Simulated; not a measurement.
# NiCr2S4, PBEsol: a self-consistent calculation at fixed positions

Program: an electronic-structure code (development build), plane waves with its own PAW datasets. The cell is strained, with displaced atoms. It was generated, and needn't be a real material.

## Input

Lengths are in Å, energies in eV and positions fractional. Keys for the starting density, mixing and convergence are left out.

```yaml
crystal:
  lattice:
    - [-0.072498, 3.444009, 0.055842]
    - [6.160794, -0.125918, -0.059124]
    - [-2.955351, 1.691867, -5.287113]
  atoms:
    - { symbol: Ni, position: [0.484499, 0.504453, 0.003448], spin: 2, spin_axis: [-0.46993, 0.26902, -0.84071] }
    - { symbol: Cr, position: [0.245611, 0.770522, 0.516267], spin: -3, spin_axis: [-0.46993, 0.26902, -0.84071] }
    - { symbol: Cr, position: [0.74354, 0.235, 0.49006], spin: 3, spin_axis: [-0.46993, 0.26902, -0.84071] }
    - { symbol: S, position: [0.860738, 0.472974, 0.266859] }
    - { symbol: S, position: [0.140384, 0.521084, 0.740809] }
    - { symbol: S, position: [0.399174, 0.942528, 0.235212] }
    - { symbol: S, position: [0.605475, 0.055348, 0.761491] }
kpoints:
  mp_grid: { grid: [5, 4, 4], shift: [0.5, 0.5, 0.5] }
magnetization:
  noncollinear: true
  spin_orbit: false
scf:
  occupations: { method: fermi_dirac }
hamiltonian:
  pseudopotentials: { kind: paw }
  xc: pbesol
basis:
  ecutwfc: 420
```

## Result

- Free energy: -16046.8708 eV per cell, -2292.4101 eV per atom (its zero depends on the PAW datasets)
- Energy extrapolated to zero smearing: -16046.8056 eV per cell
- Valence electrons: 70
- k-points at the start of the run: 40
- Spin: spinor wavefunctions
- Total spin moment of the cell: about (-2.1, 1.2, -3.7) μB

Electrons near each atom are the smooth valence density's integral over a sphere (radii in Å: Ni 1.38, Cr 1.40, S 1.32). The spheres may overlap, only waves up to 11 Å⁻¹ are summed, and the values aren't ionic charges. The spin moments are the program's own, under a smooth weight round each atom that overlaps its neighbours', so an atom can show some of a neighbour's spin and they needn't add up to the total.

| Atom | Electrons | Spin moment (x, y, z), μB |
|---|---|---|
| Ni 1 | 17.73 | 0.29, -0.17, 0.52 |
| Cr 2 | 13.44 | -1.14, 0.65, -2.04 |
| Cr 3 | 13.48 | -1.12, 0.64, -2.00 |
| S 4 | 5.41 | 0.03, -0.01, 0.04 |
| S 5 | 5.43 | 0.03, -0.01, 0.05 |
| S 6 | 5.36 | 0.03, -0.01, 0.04 |
| S 7 | 5.38 | 0.02, -0.01, 0.04 |

Long-wave Fourier components of the smooth valence density, as the integral over the cell of the density times exp(-iG·r), in electrons:

| h k l | d, Å | Re | Im |
|---|---|---|---|
| 0 1 0 | 5.423 | -14.0 | 0.29 |
| 0 0 1 | 5.341 | -7.75 | 0.15 |
| 0 1 -1 | 5.244 | -17.2 | 0.20 |
| 1 0 0 | 3.306 | -15.2 | -1.33 |
| 1 0 1 | 3.244 | -11.9 | -1.16 |
| 0 1 1 | 3.135 | -15.5 | 0.87 |
| 0 2 -1 | 3.076 | 27.3 | -0.90 |
| 1 -1 1 | 3.056 | 27.3 | 2.20 |
| 0 1 -2 | 3.031 | -14.7 | 0.18 |
| 1 1 0 | 2.953 | 26.4 | 1.23 |
| 0 2 0 | 2.711 | 3.23 | 0.07 |
| 1 -1 0 | 2.709 | -11.7 | 0.88 |
| 0 0 2 | 2.670 | 21.6 | -1.12 |
| 0 2 -2 | 2.622 | -11.1 | -0.52 |

This state isn't known to be the ground state.
